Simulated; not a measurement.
# PrCs2F6, PBEsol +U: a self-consistent calculation at fixed positions

Program: an electronic-structure code (development build), plane waves with its own PAW datasets. The cell is a known structure type with other elements put in, at an estimated volume. It was generated, and needn't be a real material.

## Input

Lengths are in Å, energies in eV and positions fractional. Keys for the starting density, mixing and convergence are left out.

```yaml
crystal:
  lattice:
    - [0.0, 4.66284675, 4.66284675]
    - [4.66284675, 0.0, 4.66284675]
    - [4.66284675, 4.66284675, 0.0]
  atoms:
    - { symbol: Pr, position: [0.0, 0.0, 0.0], spin: 1.0 }
    - { symbol: Cs, position: [0.25, 0.25, 0.25] }
    - { symbol: Cs, position: [0.75, 0.75, 0.75] }
    - { symbol: F, position: [0.762088095, 0.237911905, 0.237911905] }
    - { symbol: F, position: [0.237911905, 0.762088095, 0.762088095] }
    - { symbol: F, position: [0.237911905, 0.762088095, 0.237911905] }
    - { symbol: F, position: [0.762088095, 0.237911905, 0.762088095] }
    - { symbol: F, position: [0.237911905, 0.237911905, 0.762088095] }
    - { symbol: F, position: [0.762088095, 0.762088095, 0.237911905] }
kpoints:
  mp_grid: { grid: [4, 4, 4], shift: [0.0, 0.0, 0.0] }
magnetization:
  spin_polarized: true
scf:
  occupations: { method: fermi_dirac, width: 0.0298 }
hamiltonian:
  pseudopotentials: { kind: paw }
  xc: pbesol
  hubbard:
    projectors: all-electron-ortho-atomic
    sites: [{ species: Pr, l: f, u_eff: 4.92 }]
basis:
  ecutwfc: 420
```

## Result

- Free energy: -22825.9866 eV per cell, -2536.2207 eV per atom (its zero depends on the PAW datasets)
- Energy extrapolated to zero smearing: -22825.9866 eV per cell
- Valence electrons: 73
- k-points at the start of the run: 8
- Spin: collinear
- Total spin moment of the cell: about 1.0 μB

Electrons near each atom are the smooth valence density's integral over a sphere (radii in Å: Pr 1.40, Cs 1.40, F 0.96). The spheres may overlap, only waves up to 11 Å⁻¹ are summed, and the values aren't ionic charges. The spin moments are the program's own, from other spheres that don't overlap.

| Atom | Electrons | Spin moment, μB |
|---|---|---|
| Pr 1 | 10.43 | 1.08 |
| Cs 2 | 6.67 | 0.00 |
| Cs 3 | 6.67 | 0.00 |
| F 4 | 6.65 | -0.03 |
| F 5 | 6.65 | -0.03 |
| F 6 | 6.65 | -0.03 |
| F 7 | 6.65 | -0.03 |
| F 8 | 6.65 | -0.03 |
| F 9 | 6.65 | -0.03 |

Eigenvalues of the Hubbard occupation matrices (spin up; spin down):

- Pr 1 4f: 0.03 0.03 0.03 0.13 0.13 0.13 1.00; 0.00 0.02 0.02 0.02 0.08 0.08 0.08

Long-wave Fourier components of the smooth valence density, as the integral over the cell of the density times exp(-iG·r), in electrons:

| h k l | d, Å | Re | Im |
|---|---|---|---|
| 0 0 1 | 5.384 | 12.3 | 0.00 |
| 0 1 0 | 5.384 | 12.3 | 0.00 |
| 1 0 0 | 5.384 | 12.3 | 0.00 |
| 1 1 1 | 5.384 | 12.3 | 0.00 |
| 0 1 1 | 4.663 | 10.7 | 0.00 |
| 1 0 1 | 4.663 | 10.7 | 0.00 |
| 1 1 0 | 4.663 | 10.7 | 0.00 |
| 1 2 1 | 3.297 | 2.08 | 0.00 |
| 2 1 1 | 3.297 | 2.08 | 0.00 |
| 0 1 -1 | 3.297 | 2.08 | 0.00 |
| 1 0 -1 | 3.297 | 2.08 | 0.00 |
| 1 1 2 | 3.297 | 2.08 | 0.00 |
| 1 -1 0 | 3.297 | 2.08 | 0.00 |
| 0 1 2 | 2.812 | 4.15 | 0.00 |

This state isn't known to be the ground state. An open f shell has many self-consistent states, and a run often ends in a higher one.
